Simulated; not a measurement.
# B2Sb2Sr, r2SCAN: a self-consistent calculation at fixed positions

Program: an electronic-structure code (development build), plane waves with its own PAW datasets. The cell is a known structure type with other elements put in, at an estimated volume. It was generated, and needn't be a real material.

## Input

Lengths are in Å, energies in eV and positions fractional. Keys for the starting density, mixing and convergence are left out.

```yaml
crystal:
  lattice:
    - [4.46674, 0.0, 0.0]
    - [-2.23337, 3.868311, 0.0]
    - [0.0, 0.0, 7.441399]
  atoms:
    - { symbol: B, position: [0.3333, 0.6667, 0.6286] }
    - { symbol: B, position: [0.6667, 0.3333, 0.3714] }
    - { symbol: Sb, position: [0.3333, 0.6667, 0.2571] }
    - { symbol: Sb, position: [0.6667, 0.3333, 0.7429] }
    - { symbol: Sr, position: [0.0, 0.0, 0.0] }
kpoints:
  mp_grid: { grid: [5, 5, 3], shift: [0.0, 0.0, 0.0] }
magnetization:
  spin_polarized: false
scf:
  occupations: { method: fermi_dirac, width: 0.1142 }
  lower_state_search: "off"
hamiltonian:
  pseudopotentials: { kind: paw }
  xc: r2scan
basis:
  ecutwfc: 500
```

## Result

- Free energy: -16862.5700 eV per cell, -3372.5140 eV per atom (its zero depends on the PAW datasets)
- Energy extrapolated to zero smearing: -16862.5405 eV per cell
- Valence electrons: 46
- k-points at the start of the run: 24
- Spin: not polarised

Electrons near each atom are the smooth valence density's integral over a sphere (radii in Å: B 1.15, Sb 1.40, Sr 1.40). The spheres may overlap, only waves up to 11 Å⁻¹ are summed, and the values aren't ionic charges.

| Atom | Electrons |
|---|---|
| B 1 | 2.11 |
| B 2 | 2.11 |
| Sb 3 | 13.08 |
| Sb 4 | 13.08 |
| Sr 5 | 8.08 |

Long-wave Fourier components of the smooth valence density, as its integral over the cell times exp(-iG·r), in electrons:

| h k l | d, Å | Re | Im |
|---|---|---|---|
| 0 0 1 | 7.441 | 3.58 | 0.00 |
| 1 0 0 | 3.868 | -6.51 | 0.00 |
| 0 1 0 | 3.868 | -6.51 | 0.00 |
| 1 -1 0 | 3.868 | -6.52 | 0.00 |
| 0 0 2 | 3.721 | -15.1 | 0.00 |
| 1 0 1 | 3.432 | -8.35 | 0.00 |
| 1 0 -1 | 3.432 | 21.9 | 0.00 |
| 0 1 1 | 3.432 | 21.9 | 0.00 |
| 0 1 -1 | 3.432 | -8.35 | 0.00 |
| 1 -1 1 | 3.432 | 21.9 | 0.00 |
| 1 -1 -1 | 3.432 | -8.34 | 0.00 |
| 0 1 2 | 2.682 | 12.6 | 0.00 |
| 0 1 -2 | 2.682 | 11.5 | 0.00 |
| 1 0 2 | 2.682 | 11.5 | 0.00 |

This state isn't known to be the ground state.
